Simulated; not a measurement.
# Ni2As4, a composed functional: a self-consistent calculation at fixed positions

Program: an electronic-structure code (development build), plane waves with its own PAW datasets. The cell is a crystal's, with a point defect. It was generated, and needn't be a real material.

## Input

Lengths are in Å, energies in eV and positions fractional. Keys for the starting density, mixing and convergence are left out.

```yaml
crystal:
  lattice:
    - [3.399094, 2.919362, 0.065985]
    - [3.447149, -2.973845, 0.145097]
    - [-3.150136, 0.092795, -5.537262]
  atoms:
    - { symbol: Ni, position: [0.006245, 0.052594, 0.998523] }
    - { symbol: As, position: [0.513572, 0.525407, 0.546203] }
    - { symbol: As, position: [0.299044, 0.549078, 0.826444] }
    - { symbol: Ni, position: [0.910652, 0.184332, 0.662106] }
    - { symbol: As, position: [0.684157, 0.41505, 0.146101] }
    - { symbol: As, position: [0.071127, 0.841758, 0.327899] }
kpoints:
  mp_grid: { grid: [3, 3, 2], shift: [0, 0, 0] }
magnetization:
  spin_polarized: false
scf:
  occupations: { method: fermi_dirac }
hamiltonian:
  pseudopotentials: { kind: paw }
  xc:
    exchange: pbe
    correlation: pbe
    exx: { coeff: 0.156, omega: 0.108 }
basis:
  ecutwfc: 420
```

## Result

The hybrid ran on the mesh above. Its free energy and density were then corrected to a 4×4×4 mesh, by adding the change that a PBE run showed between the two meshes.

- Free energy: -31102.1865 eV per cell, -5183.6977 eV per atom (its zero depends on the PAW datasets)
- Valence electrons: 96
- k-points at the start of the run: 10
- Spin: not polarised

Electrons near each atom are the smooth valence density's integral over a sphere (radii in Å: Ni 1.38, As 1.40). The spheres may overlap, only waves up to 11 Å⁻¹ are summed, and the values aren't ionic charges.

| Atom | Electrons |
|---|---|
| Ni 1 | 17.71 |
| As 2 | 14.15 |
| As 3 | 14.35 |
| Ni 4 | 17.85 |
| As 5 | 14.30 |
| As 6 | 14.05 |

Long-wave Fourier components of the smooth valence density, as the integral over the cell of the density times exp(-iG·r), in electrons:

| h k l | d, Å | Re | Im |
|---|---|---|---|
| 0 0 1 | 5.436 | 3.16 | 7.56 |
| 0 1 -1 | 4.170 | -4.20 | -0.50 |
| 0 1 0 | 4.152 | -6.00 | -9.74 |
| 1 0 0 | 4.148 | 19.0 | 3.05 |
| 1 0 -1 | 4.057 | 3.41 | -1.13 |
| 1 1 -1 | 3.424 | 1.19 | -4.47 |
| 1 -1 0 | 2.946 | 20.9 | 8.27 |
| 1 1 0 | 2.923 | 55.3 | -7.51 |
| 1 1 -2 | 2.872 | 29.7 | 1.65 |
| 1 0 1 | 2.849 | 14.1 | -2.11 |
| 0 1 -2 | 2.832 | 30.5 | -8.07 |
| 0 1 1 | 2.815 | 17.6 | -9.04 |
| 1 0 -2 | 2.762 | -27.6 | -1.57 |
| 0 0 2 | 2.718 | 1.92 | -10.1 |

This state isn't known to be the ground state. Spin polarisation was switched off, and a magnetic state may lie much lower.
